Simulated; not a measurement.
# Rb4Si4H8, a composed functional: a self-consistent calculation at fixed positions

Program: an electronic-structure code (development build), plane waves with its own PAW datasets. The cell is a known structure type with other elements put in, then strained and with its atoms displaced. It was generated, and needn't be a real material.

## Input

Lengths are in Å, energies in eV and positions fractional. Keys for the starting density, mixing and convergence are left out.

```yaml
crystal:
  lattice:
    - [7.459363, 0.040336, -0.013338]
    - [0.024264, 4.285021, -0.068883]
    - [-0.017083, -0.146661, 9.412962]
  atoms:
    - { symbol: Rb, position: [0.376671, 0.201325, 0.168251] }
    - { symbol: Rb, position: [0.108747, 0.752307, 0.681427] }
    - { symbol: Rb, position: [0.872587, 0.250086, 0.32613] }
    - { symbol: Rb, position: [0.613598, 0.780647, 0.830818] }
    - { symbol: Si, position: [0.417078, 0.193816, 0.516138] }
    - { symbol: Si, position: [0.083043, 0.750512, 0.024894] }
    - { symbol: Si, position: [0.947191, 0.277021, 0.965623] }
    - { symbol: Si, position: [0.5831, 0.744544, 0.461529] }
    - { symbol: H, position: [0.230208, 0.230659, 0.470766] }
    - { symbol: H, position: [0.290526, 0.722539, 0.979917] }
    - { symbol: H, position: [0.706721, 0.284909, 0.014971] }
    - { symbol: H, position: [0.763221, 0.734861, 0.514269] }
    - { symbol: H, position: [0.12547, 0.767848, 0.210586] }
    - { symbol: H, position: [0.385932, 0.249388, 0.702453] }
    - { symbol: H, position: [0.58706, 0.702356, 0.28646] }
    - { symbol: H, position: [0.894791, 0.2824, 0.7811] }
kpoints:
  mp_grid: { grid: [3, 4, 2], shift: [0.5, 0.0, 0.0] }
magnetization:
  spin_polarized: false
scf:
  occupations: { method: fermi_dirac }
  lower_state_search: "off"
hamiltonian:
  pseudopotentials: { kind: paw }
  xc: { exchange: r2scan, correlation: pbe }
total_charge: -1
basis:
  ecutwfc: 500
```

## Result

- Free energy: -15786.9157 eV per cell, -986.6822 eV per atom (its zero depends on the PAW datasets)
- Energy extrapolated to zero smearing: -15786.8084 eV per cell
- Valence electrons: 61
- k-points at the start of the run: 14
- Spin: not polarised

Electrons near each atom are the smooth valence density's integral over a sphere (radii in Å: Rb 1.40, Si 1.40, H 0.66). The spheres may overlap, only waves up to 11 Å⁻¹ are summed, and the values aren't ionic charges.

| Atom | Electrons |
|---|---|
| Rb 1 | 7.53 |
| Rb 2 | 7.52 |
| Rb 3 | 7.52 |
| Rb 4 | 7.51 |
| Si 5 | 3.58 |
| Si 6 | 3.51 |
| Si 7 | 3.38 |
| Si 8 | 3.69 |
| H 9 | 0.74 |
| H 10 | 0.69 |
| H 11 | 0.62 |
| H 12 | 0.76 |
| H 13 | 0.64 |
| H 14 | 0.63 |
| H 15 | 0.67 |
| H 16 | 0.63 |

Long-wave Fourier components of the smooth valence density, as its integral over the cell times exp(-iG·r), in electrons:

| h k l | d, Å | Re | Im |
|---|---|---|---|
| 0 0 1 | 9.409 | 0.83 | -0.13 |
| 1 0 0 | 7.459 | -0.12 | -0.50 |
| 1 0 -1 | 5.855 | 0.63 | -2.19 |
| 1 0 1 | 5.836 | 0.71 | -0.03 |
| 0 0 2 | 4.705 | -4.91 | 1.23 |
| 0 1 0 | 4.283 | 2.61 | 0.13 |
| 1 0 -2 | 3.985 | 12.5 | 0.34 |
| 1 0 2 | 3.973 | -14.4 | -0.57 |
| 0 1 -1 | 3.946 | 15.0 | 0.76 |
| 0 1 1 | 3.853 | -14.6 | -0.22 |
| 1 1 0 | 3.732 | -2.23 | -1.67 |
| 2 0 0 | 3.729 | 3.62 | -0.43 |
| 1 -1 0 | 3.697 | -2.48 | -1.22 |
| 1 1 -1 | 3.505 | 1.05 | 0.38 |

This state isn't known to be the ground state.
